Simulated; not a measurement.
# Y2Ir4, r2SCAN: a self-consistent calculation at fixed positions

Program: an electronic-structure code (development build), plane waves with its own PAW datasets. The cell is a known structure type with other elements put in, at an estimated volume. It was generated, and needn't be a real material.

## Input

Lengths are in Å, energies in eV and positions fractional. Keys for the starting density, mixing and convergence are left out.

```yaml
crystal:
  lattice:
    - [0.0, 3.95477558, 3.95477558]
    - [3.95477558, 0.0, 3.95477558]
    - [3.95477558, 3.95477558, 0.0]
  atoms:
    - { symbol: "Y", position: [0.0, 0.0, 0.0] }
    - { symbol: "Y", position: [0.25, 0.25, 0.25] }
    - { symbol: Ir, position: [0.625, 0.625, 0.625] }
    - { symbol: Ir, position: [0.125, 0.625, 0.625] }
    - { symbol: Ir, position: [0.625, 0.625, 0.125] }
    - { symbol: Ir, position: [0.625, 0.125, 0.625] }
kpoints:
  mp_grid: { grid: [4, 4, 4], shift: [0.0, 0.0, 0.0] }
magnetization:
  spin_polarized: false
scf:
  occupations: { method: fermi_dirac, width: 0.0827 }
  lower_state_search: "off"
hamiltonian:
  pseudopotentials: { kind: paw }
  xc: r2scan
basis:
  ecutwfc: 500
```

## Result

- Free energy: -55518.3533 eV per cell, -9253.0589 eV per atom (its zero depends on the PAW datasets)
- Energy extrapolated to zero smearing: -55518.3016 eV per cell
- Valence electrons: 90
- k-points at the start of the run: 8
- Spin: not polarised

Electrons near each atom are the smooth valence density's integral over a sphere (radii in Å: Y 1.40, Ir 1.40). The spheres may overlap, only waves up to 11 Å⁻¹ are summed, and the values aren't ionic charges.

| Atom | Electrons |
|---|---|
| Y 1 | 8.75 |
| Y 2 | 8.75 |
| Ir 3 | 15.85 |
| Ir 4 | 15.85 |
| Ir 5 | 15.85 |
| Ir 6 | 15.85 |

Long-wave Fourier components of the smooth valence density, as its integral over the cell times exp(-iG·r), in electrons:

| h k l | d, Å | Re | Im |
|---|---|---|---|
| 0 1 0 | 4.567 | -11.4 | 11.4 |
| 1 0 0 | 4.567 | -11.4 | 11.4 |
| 0 0 1 | 4.567 | -11.4 | 11.4 |
| 1 1 1 | 4.567 | -11.4 | -11.4 |
| 1 -1 0 | 2.796 | 9.35 | 0.00 |
| 0 1 -1 | 2.796 | 9.35 | 0.00 |
| 1 0 -1 | 2.796 | 9.35 | 0.00 |
| 1 2 1 | 2.796 | 9.35 | 0.00 |
| 2 1 1 | 2.796 | 9.35 | 0.00 |
| 1 1 2 | 2.796 | 9.35 | 0.00 |
| 0 2 1 | 2.385 | 14.6 | 14.6 |
| 1 1 -1 | 2.385 | 14.6 | -14.6 |
| 1 2 0 | 2.385 | 14.6 | 14.6 |
| 1 -1 1 | 2.385 | 14.6 | -14.6 |

This state isn't known to be the ground state.
